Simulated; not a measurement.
# Ge6Ir6Mg, PBE: a self-consistent calculation at fixed positions

Program: an electronic-structure code (development build), plane waves with its own PAW datasets. The cell is a known structure type with other elements put in, at an estimated volume. It was generated, and needn't be a real material.

## Input

Lengths are in Å, energies in eV and positions fractional. Keys for the starting density, mixing and convergence are left out.

```yaml
crystal:
  lattice:
    - [5.240152, 0.0, 0.0]
    - [-2.620076, 4.538106, 0.0]
    - [0.0, 0.0, 8.003092]
  atoms:
    - { symbol: Ge, position: [0.3333, 0.6667, 0.0] }
    - { symbol: Ge, position: [0.6666, 0.3333, 0.0] }
    - { symbol: Ir, position: [0.0, 0.5, 0.24961] }
    - { symbol: Ir, position: [0.5, 0.0, 0.24961] }
    - { symbol: Ir, position: [0.5, 0.5, 0.24961] }
    - { symbol: Ir, position: [0.5, 0.0, 0.75039] }
    - { symbol: Ir, position: [0.0, 0.5, 0.75039] }
    - { symbol: Ir, position: [0.5, 0.5, 0.75039] }
    - { symbol: Ge, position: [0.0, 0.0, 0.33851] }
    - { symbol: Ge, position: [0.0, 0.0, 0.66149] }
    - { symbol: Mg, position: [0.0, 0.0, 0.0] }
    - { symbol: Ge, position: [0.3333, 0.6667, 0.5] }
    - { symbol: Ge, position: [0.6666, 0.3333, 0.5] }
kpoints:
  mp_grid: { grid: [4, 4, 3], shift: [0.0, 0.0, 0.0] }
magnetization:
  spin_polarized: false
scf:
  occupations: { method: gaussian, width: 0.2787 }
  lower_state_search: "off"
hamiltonian:
  pseudopotentials: { kind: paw }
  xc: pbe
basis:
  ecutwfc: 420
```

## Result

- Free energy: -99305.7334 eV per cell, -7638.9026 eV per atom (its zero depends on the PAW datasets)
- Energy extrapolated to zero smearing: -99305.6389 eV per cell
- Valence electrons: 196
- k-points at the start of the run: 14
- Spin: not polarised

Electrons near each atom are the smooth valence density's integral over a sphere (radii in Å: Ge 1.40, Ir 1.40, Mg 1.40). The spheres may overlap, only waves up to 11 Å⁻¹ are summed, and the values aren't ionic charges.

| Atom | Electrons |
|---|---|
| Ge 1 | 13.58 |
| Ge 2 | 13.58 |
| Ir 3 | 16.48 |
| Ir 4 | 16.48 |
| Ir 5 | 16.48 |
| Ir 6 | 16.48 |
| Ir 7 | 16.48 |
| Ir 8 | 16.48 |
| Ge 9 | 13.07 |
| Ge 10 | 13.07 |
| Mg 11 | 8.94 |
| Ge 12 | 13.49 |
| Ge 13 | 13.49 |

Long-wave Fourier components of the smooth valence density, as its integral over the cell times exp(-iG·r), in electrons:

| h k l | d, Å | Re | Im |
|---|---|---|---|
| 0 0 1 | 8.003 | -4.30 | 0.00 |
| 0 1 0 | 4.538 | -18.4 | 0.00 |
| 1 0 0 | 4.538 | -18.4 | -0.01 |
| 1 -1 0 | 4.538 | -18.4 | -0.01 |
| 0 0 2 | 4.002 | -32.4 | 0.00 |
| 0 1 1 | 3.948 | -3.87 | 0.00 |
| 0 1 -1 | 3.948 | -3.87 | 0.00 |
| 1 0 1 | 3.948 | -3.87 | 0.00 |
| 1 0 -1 | 3.948 | -3.87 | 0.00 |
| 1 -1 1 | 3.948 | -3.87 | 0.00 |
| 1 -1 -1 | 3.948 | -3.87 | 0.00 |
| 0 1 2 | 3.001 | -0.86 | 0.00 |
| 0 1 -2 | 3.001 | -0.86 | 0.00 |
| 1 0 2 | 3.001 | -0.87 | -0.01 |

This state isn't known to be the ground state.
